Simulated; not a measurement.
# O3Ta3N3, a composed functional: a self-consistent calculation at fixed positions

Program: an electronic-structure code (development build), plane waves with its own PAW datasets. The cell matches entry 1529710 of the Crystallography Open Database, at 1.035 times its volume per atom.

## Input

Lengths are in Å, energies in eV and positions fractional. Keys for the starting density, mixing and convergence are left out.

```yaml
crystal:
  lattice:
    - [7.393545, 0.0, 0.0]
    - [-3.696773, 6.403002, 0.0]
    - [0.0, 0.0, 4.086173]
  atoms:
    - { symbol: O, position: [0.0, 0.0, 0.5] }
    - { symbol: Ta, position: [0.0, 0.0, 0.0] }
    - { symbol: O, position: [0.3333, 0.6667, 0.5] }
    - { symbol: O, position: [0.6666, 0.3333, 0.5] }
    - { symbol: Ta, position: [0.3333, 0.6667, 0.0] }
    - { symbol: Ta, position: [0.6666, 0.3333, 0.0] }
    - { symbol: "N", position: [0.5, 0.0, 0.0] }
    - { symbol: "N", position: [0.5, 0.5, 0.0] }
    - { symbol: "N", position: [0.0, 0.5, 0.0] }
kpoints:
  mp_grid: { grid: [3, 3, 5], shift: [0.0, 0.0, 0.5] }
magnetization:
  spin_polarized: false
scf:
  occupations: { method: gaussian, width: 0.098 }
  lower_state_search: "off"
hamiltonian:
  pseudopotentials: { kind: paw }
  xc:
    exchange: { pbe: { weight: 1.0, kappa: 0.497, mu: 0.214 } }
    correlation: lda
basis:
  ecutwfc: 420
```

## Result

- Free energy: -32870.8661 eV per cell, -3652.3185 eV per atom (its zero depends on the PAW datasets)
- Energy extrapolated to zero smearing: -32870.8296 eV per cell
- Valence electrons: 72
- k-points at the start of the run: 12
- Spin: not polarised

Electrons near each atom are the smooth valence density's integral over a sphere (radii in Å: O 0.95, Ta 1.40, N 1.02). The spheres may overlap, only waves up to 11 Å⁻¹ are summed, and the values aren't ionic charges.

| Atom | Electrons |
|---|---|
| O 1 | 5.64 |
| Ta 2 | 10.72 |
| O 3 | 5.64 |
| O 4 | 5.64 |
| Ta 5 | 11.15 |
| Ta 6 | 11.15 |
| N 7 | 4.63 |
| N 8 | 4.63 |
| N 9 | 4.63 |

Long-wave Fourier components of the smooth valence density, as its integral over the cell times exp(-iG·r), in electrons:

| h k l | d, Å | Re | Im |
|---|---|---|---|
| 0 1 0 | 6.403 | -4.84 | 0.00 |
| 1 0 0 | 6.403 | -4.85 | -0.01 |
| 1 -1 0 | 6.403 | -4.85 | -0.01 |
| 0 0 1 | 4.086 | 21.8 | 0.00 |
| 1 1 0 | 3.697 | 34.3 | 0.01 |
| 1 -2 0 | 3.697 | 34.3 | 0.01 |
| 2 -1 0 | 3.697 | 34.3 | 0.02 |
| 0 1 1 | 3.445 | -3.75 | 0.00 |
| 0 1 -1 | 3.445 | -3.75 | 0.00 |
| 1 0 1 | 3.445 | -3.75 | 0.00 |
| 1 0 -1 | 3.445 | -3.75 | 0.00 |
| 1 -1 1 | 3.445 | -3.75 | 0.00 |
| 1 -1 -1 | 3.445 | -3.75 | 0.00 |
| 0 2 0 | 3.201 | 10.9 | 0.00 |

This state isn't known to be the ground state.
